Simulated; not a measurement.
# Mn3O8Cd2, PBE: a self-consistent calculation at fixed positions

Program: an electronic-structure code (development build), plane waves with its own PAW datasets. The cell is disordered. It was generated, and needn't be a real material.

## Input

Lengths are in Å, energies in eV and positions fractional. Keys for the starting density, mixing and convergence are left out.

```yaml
crystal:
  lattice:
    - [4.588019, 0.090849, 0.807512]
    - [0.030434, 6.424279, -0.255602]
    - [0.147303, 0.935637, 5.535078]
  atoms:
    - { symbol: Mn, position: [0.027222, 0.078519, 0.190857] }
    - { symbol: Mn, position: [0.320383, 0.382529, 0.391219] }
    - { symbol: O, position: [0.511486, 0.07114, 0.259763] }
    - { symbol: O, position: [0.68457, 0.903454, 0.038799] }
    - { symbol: Mn, position: [0.605155, 0.057232, 0.65476] }
    - { symbol: O, position: [0.819836, 0.39124, 0.560744] }
    - { symbol: O, position: [0.397461, 0.281971, 0.936268] }
    - { symbol: O, position: [0.097861, 0.119864, 0.736797] }
    - { symbol: O, position: [0.668111, 0.652612, 0.24508] }
    - { symbol: Cd, position: [0.596604, 0.620379, 0.842451] }
    - { symbol: Cd, position: [0.16343, 0.779102, 0.567244] }
    - { symbol: O, position: [0.860576, 0.31015, 0.897053] }
    - { symbol: O, position: [0.004644, 0.567354, 0.047334] }
kpoints:
  mp_grid: { grid: [4, 3, 4], shift: [0.5, 0.0, 0.0] }
magnetization:
  spin_polarized: false
scf:
  occupations: { method: fermi_dirac }
  lower_state_search: "off"
hamiltonian:
  pseudopotentials: { kind: paw }
  xc: pbe
basis:
  ecutwfc: 420
```

## Result

- Free energy: -32714.7503 eV per cell, -2516.5193 eV per atom (its zero depends on the PAW datasets)
- Energy extrapolated to zero smearing: -32714.3895 eV per cell
- Valence electrons: 133
- k-points at the start of the run: 24
- Spin: not polarised

Electrons near each atom are the smooth valence density's integral over a sphere (radii in Å: Mn 1.40, O 0.95, Cd 1.40). The spheres may overlap, only waves up to 11 Å⁻¹ are summed, and the values aren't ionic charges.

| Atom | Electrons |
|---|---|
| Mn 1 | 13.89 |
| Mn 2 | 13.83 |
| O 3 | 5.40 |
| O 4 | 5.38 |
| Mn 5 | 14.00 |
| O 6 | 5.37 |
| O 7 | 5.37 |
| O 8 | 5.37 |
| O 9 | 5.32 |
| Cd 10 | 18.73 |
| Cd 11 | 18.66 |
| O 12 | 5.30 |
| O 13 | 5.30 |

Long-wave Fourier components of the smooth valence density, as its integral over the cell times exp(-iG·r), in electrons:

| h k l | d, Å | Re | Im |
|---|---|---|---|
| 0 1 0 | 6.377 | 2.64 | -0.64 |
| 0 0 1 | 5.458 | -4.98 | 11.1 |
| 1 0 0 | 4.565 | -6.86 | 1.67 |
| 0 1 1 | 4.433 | -14.7 | -5.88 |
| 0 1 -1 | 3.909 | 5.26 | 2.20 |
| 1 0 1 | 3.906 | -12.0 | 9.85 |
| 1 -1 0 | 3.727 | 10.5 | 1.08 |
| 1 1 0 | 3.697 | 4.45 | -2.36 |
| 1 1 1 | 3.462 | -2.07 | -11.7 |
| 1 -1 1 | 3.214 | 23.4 | -5.59 |
| 1 0 -1 | 3.202 | 8.60 | 29.0 |
| 0 2 0 | 3.188 | 2.25 | -16.3 |
| 1 -1 -1 | 2.958 | 14.4 | 22.0 |
| 0 2 1 | 2.919 | 11.6 | -26.4 |

This state isn't known to be the ground state.
